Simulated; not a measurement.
# PPbLi2, r2SCAN: a self-consistent calculation at fixed positions

Program: an electronic-structure code (development build), plane waves with its own PAW datasets. The cell is a known structure type with other elements put in, at an estimated volume, with no exact symmetry. It was generated, and needn't be a real material.

## Input

Lengths are in Å, energies in eV and positions fractional. Keys for the starting density, mixing and convergence are left out.

```yaml
crystal:
  lattice:
    - [-0.08307216, 3.42167048, 3.61909399]
    - [3.37661651, 0.03026319, 3.50575864]
    - [3.31339037, 3.245109, 0.09348932]
  atoms:
    - { symbol: P, position: [0.986007, 0.050459, 0.967034] }
    - { symbol: Pb, position: [0.487804, 0.512496, 0.522755] }
    - { symbol: Li, position: [0.24502, 0.265475, 0.256909] }
    - { symbol: Li, position: [0.723521, 0.770593, 0.770447] }
kpoints:
  mp_grid: { grid: [5, 5, 5], shift: [0.5, 0.5, 0.5] }
magnetization:
  spin_polarized: false
scf:
  occupations: { method: fermi_dirac }
  lower_state_search: "off"
hamiltonian:
  pseudopotentials: { kind: paw }
  xc: r2scan
basis:
  ecutwfc: 500
```

## Result

- Free energy: -13091.2185 eV per cell, -3272.8046 eV per atom (its zero depends on the PAW datasets)
- Energy extrapolated to zero smearing: -13091.1992 eV per cell
- Valence electrons: 25
- k-points at the start of the run: 63
- Spin: not polarised

Electrons near each atom are the smooth valence density's integral over a sphere (radii in Å: P 1.39, Pb 1.40, Li 1.40). The spheres may overlap, only waves up to 11 Å⁻¹ are summed, and the values aren't ionic charges.

| Atom | Electrons |
|---|---|
| P 1 | 4.15 |
| Pb 2 | 12.01 |
| Li 3 | 2.62 |
| Li 4 | 2.60 |

Long-wave Fourier components of the smooth valence density, as its integral over the cell times exp(-iG·r), in electrons:

| h k l | d, Å | Re | Im |
|---|---|---|---|
| 1 0 0 | 4.075 | -7.02 | -0.52 |
| 1 1 1 | 3.940 | -6.51 | 1.30 |
| 0 1 0 | 3.901 | -6.63 | -0.14 |
| 0 0 1 | 3.799 | -6.28 | 1.84 |
| 1 1 0 | 3.511 | 6.98 | -0.52 |
| 0 1 1 | 3.384 | 6.64 | -1.32 |
| 1 0 1 | 3.312 | 6.47 | 0.07 |
| 2 1 1 | 2.485 | 10.2 | -0.34 |
| 1 0 -1 | 2.441 | 9.72 | 1.76 |
| 1 2 1 | 2.432 | 9.63 | -2.25 |
| 1 -1 0 | 2.420 | 9.67 | 1.92 |
| 0 1 -1 | 2.340 | 9.22 | -0.09 |
| 1 1 2 | 2.317 | 8.94 | -2.00 |
| 2 1 0 | 2.147 | -3.98 | -0.40 |

This state isn't known to be the ground state.
